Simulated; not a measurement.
# Zn2K2Sb2, r2SCAN: a self-consistent calculation at fixed positions

Program: an electronic-structure code (development build), plane waves with its own PAW datasets. The cell is a known structure type with other elements put in, at an estimated volume. It was generated, and needn't be a real material.

## Input

Lengths are in Å, energies in eV and positions fractional. Keys for the starting density, mixing and convergence are left out.

```yaml
crystal:
  lattice:
    - [4.801271, 0.0, 0.0]
    - [0.0, 4.801271, 0.0]
    - [0.0, 0.0, 8.099442]
  atoms:
    - { symbol: Zn, position: [0.75, 0.25, 0.5] }
    - { symbol: Zn, position: [0.25, 0.75, 0.5] }
    - { symbol: K, position: [0.25, 0.25, 0.153] }
    - { symbol: K, position: [0.75, 0.75, 0.847] }
    - { symbol: Sb, position: [0.25, 0.25, 0.721] }
    - { symbol: Sb, position: [0.75, 0.75, 0.279] }
kpoints:
  mp_grid: { grid: [4, 4, 3], shift: [0.0, 0.0, 0.0] }
magnetization:
  spin_polarized: false
scf:
  occupations: { method: fermi_dirac }
  lower_state_search: "off"
hamiltonian:
  pseudopotentials: { kind: paw }
  xc: r2scan
basis:
  ecutwfc: 500
```

## Result

- Free energy: -22736.7848 eV per cell, -3789.4641 eV per atom (its zero depends on the PAW datasets)
- Energy extrapolated to zero smearing: -22736.7692 eV per cell
- Valence electrons: 72
- k-points at the start of the run: 12
- Spin: not polarised

Electrons near each atom are the smooth valence density's integral over a sphere (radii in Å: Zn 1.40, K 1.40, Sb 1.40). The spheres may overlap, only waves up to 11 Å⁻¹ are summed, and the values aren't ionic charges.

| Atom | Electrons |
|---|---|
| Zn 1 | 10.91 |
| Zn 2 | 10.91 |
| K 3 | 7.86 |
| K 4 | 7.86 |
| Sb 5 | 13.09 |
| Sb 6 | 13.09 |

Long-wave Fourier components of the smooth valence density, as the integral over the cell of the density times exp(-iG·r), in electrons:

| h k l | d, Å | Re | Im |
|---|---|---|---|
| 0 0 1 | 8.099 | -18.4 | 0.00 |
| 0 1 1 | 4.130 | 11.6 | 0.00 |
| 0 1 -1 | 4.130 | -11.6 | 0.00 |
| 1 0 1 | 4.130 | 11.6 | 0.00 |
| 1 0 -1 | 4.130 | -11.6 | 0.00 |
| 0 0 2 | 4.050 | -5.74 | 0.00 |
| 1 1 0 | 3.395 | -12.8 | 0.00 |
| 1 -1 0 | 3.395 | 12.8 | 0.00 |
| 1 1 1 | 3.131 | -20.0 | 0.00 |
| 1 1 -1 | 3.131 | -20.0 | 0.00 |
| 1 -1 1 | 3.131 | 20.0 | 0.00 |
| 1 -1 -1 | 3.131 | 20.0 | 0.00 |
| 0 1 2 | 3.096 | -16.2 | 0.00 |
| 0 1 -2 | 3.096 | 16.2 | 0.00 |

This state isn't known to be the ground state.
